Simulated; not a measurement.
# HgIn4O9, PBE: a self-consistent calculation at fixed positions

Program: an electronic-structure code (development build), plane waves with its own PAW datasets. The cell is a known structure type with other elements put in, then strained and with its atoms displaced. It was generated, and needn't be a real material.

## Input

Lengths are in Å, energies in eV and positions fractional. Keys for the starting density, mixing and convergence are left out.

```yaml
crystal:
  lattice:
    - [4.143398, 6.310977, 0.013276]
    - [3.829, -6.109709, -0.041372]
    - [5.863051, 0.127549, -4.524532]
  atoms:
    - { symbol: Hg, position: [0.976637, 0.981352, 0.007158] }
    - { symbol: In, position: [0.294524, 0.686747, 0.007515] }
    - { symbol: O, position: [0.863799, 0.719857, 0.531631] }
    - { symbol: O, position: [0.279096, 0.135525, 0.49482] }
    - { symbol: In, position: [0.622245, 0.198367, 0.303518] }
    - { symbol: In, position: [0.778216, 0.377206, 0.694779] }
    - { symbol: O, position: [0.740094, 0.222926, 0.014331] }
    - { symbol: In, position: [0.976363, 0.013302, 0.490016] }
    - { symbol: O, position: [0.166804, 0.320908, 0.12243] }
    - { symbol: O, position: [0.678271, 0.83953, 0.855093] }
    - { symbol: O, position: [0.478861, 0.095483, 0.81996] }
    - { symbol: O, position: [0.915032, 0.559398, 0.156703] }
    - { symbol: O, position: [0.469587, 0.838453, 0.674256] }
    - { symbol: O, position: [0.173068, 0.531938, 0.336481] }
kpoints:
  mp_grid: { grid: [4, 4, 4], shift: [0.5, 0.5, 0.5] }
magnetization:
  spin_polarized: false
scf:
  occupations: { method: fermi_dirac }
  lower_state_search: "off"
hamiltonian:
  pseudopotentials: { kind: paw }
  xc: pbe
basis:
  ecutwfc: 420
```

## Result

- Free energy: -41286.7932 eV per cell, -2949.0567 eV per atom (its zero depends on the PAW datasets)
- Energy extrapolated to zero smearing: -41286.5757 eV per cell
- Valence electrons: 126
- k-points at the start of the run: 32
- Spin: not polarised

Electrons near each atom are the smooth valence density's integral over a sphere (radii in Å: Hg 1.40, In 1.40, O 0.95). The spheres may overlap, only waves up to 11 Å⁻¹ are summed, and the values aren't ionic charges.

| Atom | Electrons |
|---|---|
| Hg 1 | 18.16 |
| In 2 | 13.68 |
| O 3 | 5.85 |
| O 4 | 5.54 |
| In 5 | 12.32 |
| In 6 | 12.72 |
| O 7 | 5.74 |
| In 8 | 13.00 |
| O 9 | 5.70 |
| O 10 | 5.64 |
| O 11 | 5.83 |
| O 12 | 5.64 |
| O 13 | 5.83 |
| O 14 | 5.71 |

Long-wave Fourier components of the smooth valence density, as its integral over the cell times exp(-iG·r), in electrons:

| h k l | d, Å | Re | Im |
|---|---|---|---|
| 1 0 1 | 6.361 | -7.08 | -16.4 |
| 1 -1 0 | 6.204 | -6.54 | -0.09 |
| 0 1 1 | 6.133 | -7.18 | 16.3 |
| 1 0 0 | 4.573 | 16.5 | 11.4 |
| 0 0 1 | 4.504 | 11.2 | -0.32 |
| 0 1 0 | 4.457 | 18.6 | -5.77 |
| 1 1 1 | 3.671 | 33.2 | 3.04 |
| 1 -1 -1 | 3.661 | -4.92 | 13.7 |
| 2 -1 1 | 3.656 | 10.3 | -3.52 |
| 1 -1 1 | 3.629 | -2.08 | 13.2 |
| 1 1 2 | 3.612 | 8.82 | 5.04 |
| 1 -2 -1 | 3.526 | 9.69 | -5.57 |
| 2 0 1 | 3.231 | -12.7 | -0.57 |
| 2 -1 0 | 3.207 | 46.0 | -6.22 |

This state isn't known to be the ground state.
